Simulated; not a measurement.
# Pd2H8Sn4, PBE: a self-consistent calculation at fixed positions

Program: an electronic-structure code (development build), plane waves with its own PAW datasets. The cell is a known structure type with other elements put in, then strained and with its atoms displaced. It was generated, and needn't be a real material.

## Input

Lengths are in Å, energies in eV and positions fractional. Keys for the starting density, mixing and convergence are left out.

```yaml
crystal:
  lattice:
    - [5.087199, -0.013443, 0.010171]
    - [-0.013443, 5.256155, -0.006417]
    - [0.014827, -0.009355, 7.777804]
  atoms:
    - { symbol: Pd, position: [0.9745, 0.989246, 0.993356] }
    - { symbol: Pd, position: [0.478539, 0.537016, 0.484897] }
    - { symbol: H, position: [0.209646, 0.211221, 0.011] }
    - { symbol: H, position: [0.284692, 0.65951, 0.506678] }
    - { symbol: H, position: [0.845611, 0.769571, 0.018704] }
    - { symbol: H, position: [0.70819, 0.277988, 0.526603] }
    - { symbol: H, position: [0.019139, 0.035014, 0.179209] }
    - { symbol: H, position: [0.483141, 0.512099, 0.688055] }
    - { symbol: H, position: [0.509899, 0.487455, 0.291335] }
    - { symbol: H, position: [0.995694, 0.9551, 0.792699] }
    - { symbol: Sn, position: [0.018315, 0.49226, 0.23428] }
    - { symbol: Sn, position: [0.977834, 0.501867, 0.738642] }
    - { symbol: Sn, position: [0.497343, 0.995591, 0.277499] }
    - { symbol: Sn, position: [0.458206, 0.031487, 0.745471] }
kpoints:
  mp_grid: { grid: [4, 4, 3], shift: [0.0, 0.0, 0.5] }
magnetization:
  spin_polarized: false
scf:
  occupations: { method: fermi_dirac }
  lower_state_search: "off"
hamiltonian:
  pseudopotentials: { kind: paw }
  xc: pbe
basis:
  ecutwfc: 420
```

## Result

- Free energy: -38161.0201 eV per cell, -2725.7871 eV per atom (its zero depends on the PAW datasets)
- Energy extrapolated to zero smearing: -38160.9656 eV per cell
- Valence electrons: 100
- k-points at the start of the run: 26
- Spin: not polarised

Electrons near each atom are the smooth valence density's integral over a sphere (radii in Å: Pd 1.40, H 0.66, Sn 1.40). The spheres may overlap, only waves up to 11 Å⁻¹ are summed, and the values aren't ionic charges.

| Atom | Electrons |
|---|---|
| Pd 1 | 18.08 |
| Pd 2 | 18.13 |
| H 3 | 0.65 |
| H 4 | 1.25 |
| H 5 | 0.92 |
| H 6 | 0.61 |
| H 7 | 0.75 |
| H 8 | 0.69 |
| H 9 | 0.72 |
| H 10 | 0.70 |
| Sn 11 | 12.01 |
| Sn 12 | 12.01 |
| Sn 13 | 12.01 |
| Sn 14 | 12.01 |

Long-wave Fourier components of the smooth valence density, as its integral over the cell times exp(-iG·r), in electrons:

| h k l | d, Å | Re | Im |
|---|---|---|---|
| 0 0 1 | 7.778 | -2.05 | -0.63 |
| 0 1 0 | 5.256 | -0.11 | 2.21 |
| 1 0 0 | 5.087 | 0.45 | -2.65 |
| 0 1 -1 | 4.360 | 26.4 | -4.16 |
| 0 1 1 | 4.350 | 29.6 | -0.43 |
| 1 0 1 | 4.265 | 32.2 | 6.11 |
| 1 0 -1 | 4.250 | 33.1 | 1.86 |
| 0 0 2 | 3.889 | -10.3 | 2.19 |
| 1 -1 0 | 3.665 | -7.61 | 1.86 |
| 1 1 0 | 3.646 | -8.14 | 0.63 |
| 1 -1 1 | 3.321 | 11.9 | -3.75 |
| 1 -1 -1 | 3.310 | -2.31 | -3.54 |
| 1 1 1 | 3.303 | 0.05 | 3.57 |
| 1 1 -1 | 3.300 | -2.38 | 4.54 |

This state isn't known to be the ground state.
